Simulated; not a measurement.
# N8, PBE: a self-consistent calculation at fixed positions

Program: an electronic-structure code (development build), plane waves with its own PAW datasets. The cell is strained, with displaced atoms. It was generated, and needn't be a real material.

## Input

Lengths are in Å, energies in eV and positions fractional. Keys for the starting density, mixing and convergence are left out.

```yaml
crystal:
  lattice:
    - [5.79356669, -0.03838, 0.10648455]
    - [-0.03838, 5.85629405, 0.08025878]
    - [0.10648455, 0.08025878, 5.71309856]
  atoms:
    - { symbol: "N", position: [0.06201285, 0.05329513, 0.05891205] }
    - { symbol: "N", position: [0.46438167, 0.93547498, 0.54256037] }
    - { symbol: "N", position: [0.54501221, 0.44018517, 0.94422699] }
    - { symbol: "N", position: [0.95236314, 0.56722236, 0.44351521] }
    - { symbol: "N", position: [0.95322766, 0.9532078, 0.95133367] }
    - { symbol: "N", position: [0.5412498, 0.05865364, 0.46091373] }
    - { symbol: "N", position: [0.45260954, 0.56402502, 0.03300314] }
    - { symbol: "N", position: [0.04470136, 0.47617092, 0.56660532] }
kpoints:
  mp_grid: { grid: [3, 3, 3], shift: [0.5, 0.0, 0.0] }
magnetization:
  spin_polarized: false
scf:
  occupations: { method: fermi_dirac }
  lower_state_search: "off"
hamiltonian:
  pseudopotentials: { kind: paw }
  xc: pbe
basis:
  ecutwfc: 420
```

## Result

- Free energy: -3068.9313 eV per cell, -383.6164 eV per atom (its zero depends on the PAW datasets)
- Energy extrapolated to zero smearing: -3068.9313 eV per cell
- Valence electrons: 40
- k-points at the start of the run: 14
- Spin: not polarised

Electrons near each atom are the smooth valence density's integral over a sphere (radii in Å: N 1.02). The spheres may overlap, only waves up to 11 Å⁻¹ are summed, and the values aren't ionic charges.

| Atom | Electrons |
|---|---|
| N 1 | 5.62 |
| N 2 | 6.17 |
| N 3 | 5.77 |
| N 4 | 5.77 |
| N 5 | 5.62 |
| N 6 | 6.17 |
| N 7 | 5.77 |
| N 8 | 5.77 |

Long-wave Fourier components of the smooth valence density, as its integral over the cell times exp(-iG·r), in electrons:

| h k l | d, Å | Re | Im |
|---|---|---|---|
| 0 1 0 | 5.854 | 0.00 | 1.24 |
| 1 0 0 | 5.790 | -0.32 | -0.23 |
| 0 0 1 | 5.708 | 0.06 | 0.69 |
| 1 -1 0 | 4.146 | -0.43 | -0.76 |
| 0 1 1 | 4.146 | -0.05 | -2.06 |
| 1 0 1 | 4.143 | 0.04 | -1.20 |
| 1 1 0 | 4.088 | -0.13 | 0.54 |
| 0 1 -1 | 4.031 | -0.12 | -0.05 |
| 1 0 -1 | 3.991 | 0.37 | -0.07 |
| 1 1 1 | 3.399 | 23.4 | -1.04 |
| 1 -1 1 | 3.365 | 23.4 | 0.33 |
| 1 -1 -1 | 3.344 | 24.5 | 0.88 |
| 1 1 -1 | 3.254 | 24.0 | -1.33 |
| 0 2 0 | 2.927 | 19.1 | -1.59 |

This state isn't known to be the ground state.
